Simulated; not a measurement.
# Si4Au3Yb4, PBE: a self-consistent calculation at fixed positions

Program: an electronic-structure code (development build), plane waves with its own PAW datasets. The cell is a crystal's, with a point defect. It was generated, and needn't be a real material.

## Input

Lengths are in Å, energies in eV and positions fractional. Keys for the starting density, mixing and convergence are left out.

```yaml
crystal:
  lattice:
    - [2.189813, 3.716931, 3.916345]
    - [4.170139, -7.347918, 0.041934]
    - [2.046407, 3.672359, -3.791729]
  atoms:
    - { symbol: Si, position: [0.000946, 0.320137, 0.312351] }
    - { symbol: Si, position: [0.502625, 0.856353, 0.816355] }
    - { symbol: Si, position: [0.14428, 0.127038, 0.524858] }
    - { symbol: Si, position: [0.770909, 0.696986, 0.03982] }
    - { symbol: Au, position: [0.150202, 0.884764, 0.112683] }
    - { symbol: Au, position: [0.930729, 0.12045, 0.921859] }
    - { symbol: Au, position: [0.373434, 0.588332, 0.417888] }
    - { symbol: Yb, position: [0.625479, 0.986223, 0.347946] }
    - { symbol: Yb, position: [0.145615, 0.547406, 0.846077] }
    - { symbol: Yb, position: [0.453434, 0.242528, 0.073189] }
    - { symbol: Yb, position: [0.92174, 0.781614, 0.569181] }
kpoints:
  mp_grid: { grid: [4, 3, 4], shift: [0.0, 0.5, 0.5] }
magnetization:
  spin_polarized: false
scf:
  occupations: { method: fermi_dirac }
  lower_state_search: "off"
hamiltonian:
  pseudopotentials: { kind: paw }
  xc: pbe
basis:
  ecutwfc: 420
```

## Result

- Free energy: -97174.3320 eV per cell, -8834.0302 eV per atom (its zero depends on the PAW datasets)
- Energy extrapolated to zero smearing: -97174.1153 eV per cell
- Valence electrons: 169
- k-points at the start of the run: 24
- Spin: not polarised

Electrons near each atom are the smooth valence density's integral over a sphere (radii in Å: Si 1.40, Au 1.40, Yb 1.40). The spheres may overlap, only waves up to 11 Å⁻¹ are summed, and the values aren't ionic charges.

| Atom | Electrons |
|---|---|
| Si 1 | 3.81 |
| Si 2 | 3.59 |
| Si 3 | 3.43 |
| Si 4 | 3.67 |
| Au 5 | 18.36 |
| Au 6 | 18.25 |
| Au 7 | 18.06 |
| Yb 8 | 22.15 |
| Yb 9 | 22.21 |
| Yb 10 | 22.03 |
| Yb 11 | 22.17 |

Long-wave Fourier components of the smooth valence density, as its integral over the cell times exp(-iG·r), in electrons:

| h k l | d, Å | Re | Im |
|---|---|---|---|
| 0 1 0 | 7.270 | 19.0 | 17.1 |
| 1 0 0 | 5.416 | 11.3 | -15.1 |
| 1 -1 0 | 5.354 | -1.63 | 9.67 |
| 0 1 -1 | 5.295 | 12.0 | -12.9 |
| 0 0 1 | 5.209 | 11.8 | -11.4 |
| 1 -1 1 | 4.257 | -16.2 | -16.2 |
| 1 0 -1 | 3.852 | 4.33 | -57.4 |
| 1 1 0 | 3.749 | 4.01 | 54.9 |
| 0 2 -1 | 3.719 | -23.5 | -2.05 |
| 1 -2 0 | 3.688 | 2.19 | -10.5 |
| 1 -2 1 | 3.684 | 27.3 | 32.5 |
| 1 0 1 | 3.664 | 9.00 | 16.4 |
| 0 2 0 | 3.635 | 3.66 | -13.7 |
| 0 1 1 | 3.630 | -4.36 | -56.2 |

This state isn't known to be the ground state.
